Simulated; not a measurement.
# Ca2Cu2O6, PBE: a self-consistent calculation at fixed positions

Program: an electronic-structure code (development build), plane waves with its own PAW datasets. The cell is a known structure type with other elements put in, at an estimated volume. It was generated, and needn't be a real material.

## Input

Lengths are in Å, energies in eV and positions fractional. Keys for the starting density, mixing and convergence are left out.

```yaml
crystal:
  lattice:
    - [2.335931, -1.671128, -4.224762]
    - [0.0, 2.87214, -4.224762]
    - [3.25026, 1.671128, 4.224762]
  atoms:
    - { symbol: Ca, position: [0.367, 0.367, 0.101] }
    - { symbol: Ca, position: [0.633, 0.633, 0.899] }
    - { symbol: Cu, position: [0.1553, 0.1553, 0.4659] }
    - { symbol: Cu, position: [0.8447, 0.8447, 0.5341] }
    - { symbol: O, position: [0.553, 0.96, 0.713] }
    - { symbol: O, position: [0.2, 0.553, 0.713] }
    - { symbol: O, position: [0.96, 0.2, 0.713] }
    - { symbol: O, position: [0.447, 0.04, 0.287] }
    - { symbol: O, position: [0.8, 0.447, 0.287] }
    - { symbol: O, position: [0.04, 0.8, 0.287] }
kpoints:
  mp_grid: { grid: [4, 4, 4], shift: [0.0, 0.0, 0.0] }
magnetization:
  spin_polarized: false
scf:
  occupations: { method: fermi_dirac, width: 0.1246 }
  lower_state_search: "off"
hamiltonian:
  pseudopotentials: { kind: paw }
  xc: pbe
basis:
  ecutwfc: 420
```

## Result

- Free energy: -20285.5210 eV per cell, -2028.5521 eV per atom (its zero depends on the PAW datasets)
- Energy extrapolated to zero smearing: -20285.3457 eV per cell
- Valence electrons: 94
- k-points at the start of the run: 14
- Spin: not polarised

Electrons near each atom are the smooth valence density's integral over a sphere (radii in Å: Ca 1.40, Cu 1.40, O 0.95). The spheres may overlap, only waves up to 11 Å⁻¹ are summed, and the values aren't ionic charges.

| Atom | Electrons |
|---|---|
| Ca 1 | 8.94 |
| Ca 2 | 8.94 |
| Cu 3 | 20.00 |
| Cu 4 | 20.00 |
| O 5 | 5.67 |
| O 6 | 5.67 |
| O 7 | 5.67 |
| O 8 | 5.67 |
| O 9 | 5.67 |
| O 10 | 5.67 |

Long-wave Fourier components of the smooth valence density, as its integral over the cell times exp(-iG·r), in electrons:

| h k l | d, Å | Re | Im |
|---|---|---|---|
| 0 0 1 | 4.744 | -27.7 | 0.00 |
| 1 0 0 | 4.225 | 12.0 | 0.00 |
| 0 1 0 | 4.225 | 12.0 | 0.00 |
| 1 1 -1 | 4.225 | 12.0 | 0.00 |
| 1 0 -1 | 3.757 | -17.4 | 0.00 |
| 0 1 -1 | 3.757 | -17.4 | 0.00 |
| 1 1 0 | 3.757 | -17.4 | 0.00 |
| 1 0 1 | 2.773 | -27.9 | 0.00 |
| 0 1 1 | 2.773 | -27.9 | 0.00 |
| 1 1 -2 | 2.773 | -27.9 | 0.00 |
| 1 -1 0 | 2.554 | 25.3 | 0.00 |
| 2 1 -1 | 2.554 | 25.3 | 0.00 |
| 1 2 -1 | 2.554 | 25.3 | 0.00 |
| 1 0 -2 | 2.394 | 7.89 | 0.00 |

This state isn't known to be the ground state.
